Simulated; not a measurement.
# LiTlF6, PBE: a self-consistent calculation at fixed positions

Program: an electronic-structure code (development build), plane waves with its own PAW datasets. The cell is a known structure type with other elements put in, then strained and with its atoms displaced. It was generated, and needn't be a real material.

## Input

Lengths are in Å, energies in eV and positions fractional. Keys for the starting density, mixing and convergence are left out.

```yaml
crystal:
  lattice:
    - [5.208415, 0.024095, 0.031258]
    - [-2.583341, 4.484505, -0.019672]
    - [0.014224, -3.001899, 4.68767]
  atoms:
    - { symbol: Li, position: [0.547464, 0.978118, 0.471626] }
    - { symbol: Tl, position: [0.98248, 0.001321, 0.005508] }
    - { symbol: F, position: [0.39573, 0.249379, 0.275618] }
    - { symbol: F, position: [0.994756, 0.413318, 0.28827] }
    - { symbol: F, position: [0.885426, 0.883105, 0.24211] }
    - { symbol: F, position: [0.626493, 0.765395, 0.730629] }
    - { symbol: F, position: [0.919593, 0.523319, 0.738469] }
    - { symbol: F, position: [0.188316, 0.151597, 0.724959] }
kpoints:
  mp_grid: { grid: [4, 5, 4], shift: [0.0, 0.5, 0.0] }
magnetization:
  spin_polarized: false
scf:
  occupations: { method: fermi_dirac }
  lower_state_search: "off"
hamiltonian:
  pseudopotentials: { kind: paw }
  xc: pbe
basis:
  ecutwfc: 420
```

## Result

- Free energy: -16488.9797 eV per cell, -2061.1225 eV per atom (its zero depends on the PAW datasets)
- Energy extrapolated to zero smearing: -16488.8596 eV per cell
- Valence electrons: 58
- k-points at the start of the run: 42
- Spin: not polarised

Electrons near each atom are the smooth valence density's integral over a sphere (radii in Å: Li 1.40, Tl 1.40, F 0.96). The spheres may overlap, only waves up to 11 Å⁻¹ are summed, and the values aren't ionic charges.

| Atom | Electrons |
|---|---|
| Li 1 | 2.36 |
| Tl 2 | 12.91 |
| F 3 | 6.63 |
| F 4 | 6.67 |
| F 5 | 6.88 |
| F 6 | 6.75 |
| F 7 | 6.65 |
| F 8 | 6.57 |

Long-wave Fourier components of the smooth valence density, as its integral over the cell times exp(-iG·r), in electrons:

| h k l | d, Å | Re | Im |
|---|---|---|---|
| 0 0 1 | 4.685 | 2.79 | -0.48 |
| 1 0 0 | 4.319 | 16.4 | 3.80 |
| 0 1 -1 | 4.285 | 15.4 | 3.69 |
| 1 -1 0 | 4.262 | 16.6 | -0.56 |
| 1 -1 1 | 3.802 | 8.47 | 0.48 |
| 1 0 -1 | 3.788 | 10.3 | 3.48 |
| 0 1 0 | 3.784 | 7.50 | -3.03 |
| 1 0 1 | 2.788 | 6.36 | -1.03 |
| 0 1 -2 | 2.771 | 6.48 | 4.83 |
| 1 -1 -1 | 2.752 | 8.76 | -0.38 |
| 1 1 -1 | 2.608 | -5.16 | 6.30 |
| 2 -1 0 | 2.604 | -4.79 | -2.82 |
| 1 -2 1 | 2.588 | -3.74 | 1.18 |
| 1 -1 2 | 2.394 | -3.61 | -0.76 |

This state isn't known to be the ground state.
